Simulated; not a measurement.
# Yb4Sn2Ge4, PBE: a self-consistent calculation at fixed positions

Program: an electronic-structure code (development build), plane waves with its own PAW datasets. The cell is a known structure type with other elements put in, at an estimated volume. It was generated, and needn't be a real material.

## Input

Lengths are in Å, energies in eV and positions fractional. Keys for the starting density, mixing and convergence are left out.

```yaml
crystal:
  lattice:
    - [7.315437, 0.0, 0.0]
    - [0.0, 7.315437, 0.0]
    - [0.0, 0.0, 4.372494]
  atoms:
    - { symbol: Yb, position: [0.17477, 0.67477, 0.5] }
    - { symbol: Yb, position: [0.32523, 0.17477, 0.5] }
    - { symbol: Yb, position: [0.82523, 0.32523, 0.5] }
    - { symbol: Yb, position: [0.67477, 0.82523, 0.5] }
    - { symbol: Sn, position: [0.0, 0.0, 0.0] }
    - { symbol: Sn, position: [0.5, 0.5, 0.0] }
    - { symbol: Ge, position: [0.377, 0.877, 0.0] }
    - { symbol: Ge, position: [0.123, 0.377, 0.0] }
    - { symbol: Ge, position: [0.623, 0.123, 0.0] }
    - { symbol: Ge, position: [0.877, 0.623, 0.0] }
kpoints:
  mp_grid: { grid: [3, 3, 4], shift: [0.5, 0.5, 0.5] }
magnetization:
  spin_polarized: false
scf:
  occupations: { method: fermi_dirac, width: 0.0499 }
  lower_state_search: "off"
hamiltonian:
  pseudopotentials: { kind: paw }
  xc: pbe
basis:
  ecutwfc: 420
```

## Result

- Free energy: -84414.6659 eV per cell, -8441.4666 eV per atom (its zero depends on the PAW datasets)
- Energy extrapolated to zero smearing: -84414.6157 eV per cell
- Valence electrons: 180
- k-points at the start of the run: 6
- Spin: not polarised

Electrons near each atom are the smooth valence density's integral over a sphere (radii in Å: Yb 1.40, Sn 1.40, Ge 1.40). The spheres may overlap, only waves up to 11 Å⁻¹ are summed, and the values aren't ionic charges.

| Atom | Electrons |
|---|---|
| Yb 1 | 22.06 |
| Yb 2 | 22.06 |
| Yb 3 | 22.06 |
| Yb 4 | 22.06 |
| Sn 5 | 12.23 |
| Sn 6 | 12.23 |
| Ge 7 | 13.04 |
| Ge 8 | 13.04 |
| Ge 9 | 13.04 |
| Ge 10 | 13.04 |

Long-wave Fourier components of the smooth valence density, as its integral over the cell times exp(-iG·r), in electrons:

| h k l | d, Å | Re | Im |
|---|---|---|---|
| 1 1 0 | 5.173 | -19.3 | 0.00 |
| 1 -1 0 | 5.173 | -19.3 | 0.00 |
| 0 0 1 | 4.372 | -11.2 | 0.00 |
| 0 2 0 | 3.658 | -22.6 | 0.00 |
| 2 0 0 | 3.658 | -22.6 | 0.00 |
| 1 1 1 | 3.339 | 11.2 | 0.00 |
| 1 1 -1 | 3.339 | 11.2 | 0.00 |
| 1 -1 1 | 3.339 | 11.2 | 0.00 |
| 1 -1 -1 | 3.339 | 11.2 | 0.00 |
| 1 2 0 | 3.272 | -21.2 | 0.00 |
| 1 -2 0 | 3.272 | 21.2 | 0.00 |
| 2 1 0 | 3.272 | 21.2 | 0.00 |
| 2 -1 0 | 3.272 | -21.2 | 0.00 |
| 0 2 1 | 2.805 | 53.1 | 0.00 |

This state isn't known to be the ground state.
